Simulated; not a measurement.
# Rh2PbMn, PBE: a self-consistent calculation at fixed positions

Program: an electronic-structure code (development build), plane waves with its own PAW datasets. The cell is strained, with displaced atoms. It was generated, and needn't be a real material.

## Input

Lengths are in Å, energies in eV and positions fractional. Keys for the starting density, mixing and convergence are left out.

```yaml
crystal:
  lattice:
    - [0.003405, 3.13422, 3.103347]
    - [3.139176, 0.001493, 3.105259]
    - [3.103863, 3.100819, 0.036806]
  atoms:
    - { symbol: Rh, position: [0.271861, 0.239059, 0.220921] }
    - { symbol: Rh, position: [0.729404, 0.762228, 0.757449] }
    - { symbol: Pb, position: [0.581149, 0.520012, 0.438731] }
    - { symbol: Mn, position: [0.114372, 0.899909, 0.000725] }
kpoints:
  mp_grid: { grid: [5, 5, 5], shift: [0.5, 0.0, 0.5] }
magnetization:
  spin_polarized: false
scf:
  occupations: { method: fermi_dirac }
  lower_state_search: "off"
hamiltonian:
  pseudopotentials: { kind: paw }
  xc: pbe
basis:
  ecutwfc: 420
```

## Result

- Free energy: -28608.2631 eV per cell, -7152.0658 eV per atom (its zero depends on the PAW datasets)
- Energy extrapolated to zero smearing: -28608.1365 eV per cell
- Valence electrons: 63
- k-points at the start of the run: 63
- Spin: not polarised

Electrons near each atom are the smooth valence density's integral over a sphere (radii in Å: Rh 1.40, Pb 1.40, Mn 1.40). The spheres may overlap, only waves up to 11 Å⁻¹ are summed, and the values aren't ionic charges.

| Atom | Electrons |
|---|---|
| Rh 1 | 16.53 |
| Rh 2 | 16.62 |
| Pb 3 | 12.56 |
| Mn 4 | 14.87 |

Long-wave Fourier components of the smooth valence density, as its integral over the cell times exp(-iG·r), in electrons:

| h k l | d, Å | Re | Im |
|---|---|---|---|
| 1 1 1 | 3.604 | 1.55 | 1.04 |
| 0 1 0 | 3.602 | 2.29 | 7.85 |
| 1 0 0 | 3.599 | -2.33 | -3.26 |
| 0 0 1 | 3.547 | 6.11 | -3.16 |
| 0 1 1 | 3.119 | -5.57 | 6.90 |
| 1 0 1 | 3.116 | -6.44 | -9.51 |
| 1 1 0 | 3.086 | -5.19 | -5.40 |
| 1 -1 0 | 2.216 | 21.6 | -9.91 |
| 1 2 1 | 2.208 | 27.0 | 3.22 |
| 2 1 1 | 2.205 | 24.6 | -8.54 |
| 1 1 2 | 2.193 | 27.9 | 1.77 |
| 0 1 -1 | 2.180 | 25.9 | 1.35 |
| 1 0 -1 | 2.180 | 23.8 | -10.2 |
| 0 2 1 | 1.889 | -4.81 | 6.02 |

This state isn't known to be the ground state.
